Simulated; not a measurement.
# PdSe10Na2, BLYP: a self-consistent calculation at fixed positions

Program: an electronic-structure code (development build), plane waves with its own PAW datasets. The cell is a known structure type with other elements put in, then strained and with its atoms displaced. It was generated, and needn't be a real material.

## Input

Lengths are in Å, energies in eV and positions fractional. Keys for the starting density, mixing and convergence are left out.

```yaml
crystal:
  lattice:
    - [6.250454, -0.022585, -0.030775]
    - [2.467869, 6.99454, -0.159289]
    - [0.560592, 2.208063, 8.48691]
  atoms:
    - { symbol: Pd, position: [0.507062, 0.006834, 0.487887] }
    - { symbol: Se, position: [0.119165, 0.691, 0.727956] }
    - { symbol: Se, position: [0.888703, 0.302088, 0.299068] }
    - { symbol: Se, position: [0.276229, 0.775811, 0.491074] }
    - { symbol: Se, position: [0.739266, 0.211193, 0.501103] }
    - { symbol: Se, position: [0.087941, 0.869776, 0.874635] }
    - { symbol: Se, position: [0.891546, 0.161088, 0.140367] }
    - { symbol: Se, position: [0.28723, 0.391087, 0.822562] }
    - { symbol: Se, position: [0.701276, 0.5959, 0.187011] }
    - { symbol: Se, position: [0.184809, 0.311488, 0.338272] }
    - { symbol: Se, position: [0.80959, 0.688104, 0.66123] }
    - { symbol: Na, position: [0.799506, 0.272061, 0.816785] }
    - { symbol: Na, position: [0.195139, 0.740524, 0.186891] }
kpoints:
  mp_grid: { grid: [3, 3, 2], shift: [0.0, 0.0, 0.5] }
magnetization:
  spin_polarized: false
scf:
  occupations: { method: fermi_dirac }
  lower_state_search: "off"
hamiltonian:
  pseudopotentials: { kind: paw }
  xc: blyp
basis:
  ecutwfc: 420
```

## Result

- Free energy: -64759.1554 eV per cell, -4981.4735 eV per atom (its zero depends on the PAW datasets)
- Energy extrapolated to zero smearing: -64759.1360 eV per cell
- Valence electrons: 196
- k-points at the start of the run: 9
- Spin: not polarised

Electrons near each atom are the smooth valence density's integral over a sphere (radii in Å: Pd 1.40, Se 1.40, Na 1.40). The spheres may overlap, only waves up to 11 Å⁻¹ are summed, and the values aren't ionic charges.

| Atom | Electrons |
|---|---|
| Pd 1 | 17.18 |
| Se 2 | 16.24 |
| Se 3 | 17.06 |
| Se 4 | 15.07 |
| Se 5 | 15.49 |
| Se 6 | 15.44 |
| Se 7 | 15.68 |
| Se 8 | 15.22 |
| Se 9 | 15.23 |
| Se 10 | 15.64 |
| Se 11 | 15.31 |
| Na 12 | 8.24 |
| Na 13 | 8.27 |

Long-wave Fourier components of the smooth valence density, as its integral over the cell times exp(-iG·r), in electrons:

| h k l | d, Å | Re | Im |
|---|---|---|---|
| 0 0 1 | 8.534 | -30.2 | -2.95 |
| 0 1 0 | 6.815 | -6.13 | -3.29 |
| 0 1 1 | 6.052 | -46.3 | 0.67 |
| 1 0 0 | 5.900 | 33.6 | 1.89 |
| 1 1 0 | 5.418 | 24.1 | -1.43 |
| 1 1 1 | 4.956 | -27.4 | -0.62 |
| 1 0 -1 | 4.904 | 4.75 | -4.09 |
| 0 1 -1 | 4.810 | 20.3 | 1.86 |
| 1 0 1 | 4.804 | 39.3 | -0.95 |
| 1 1 -1 | 4.268 | 64.6 | 2.72 |
| 0 0 2 | 4.267 | -23.9 | 8.73 |
| 0 1 2 | 4.065 | 75.3 | 2.25 |
| 1 -1 0 | 3.880 | -35.2 | 2.80 |
| 1 -1 -1 | 3.744 | 9.25 | -7.71 |

This state isn't known to be the ground state.
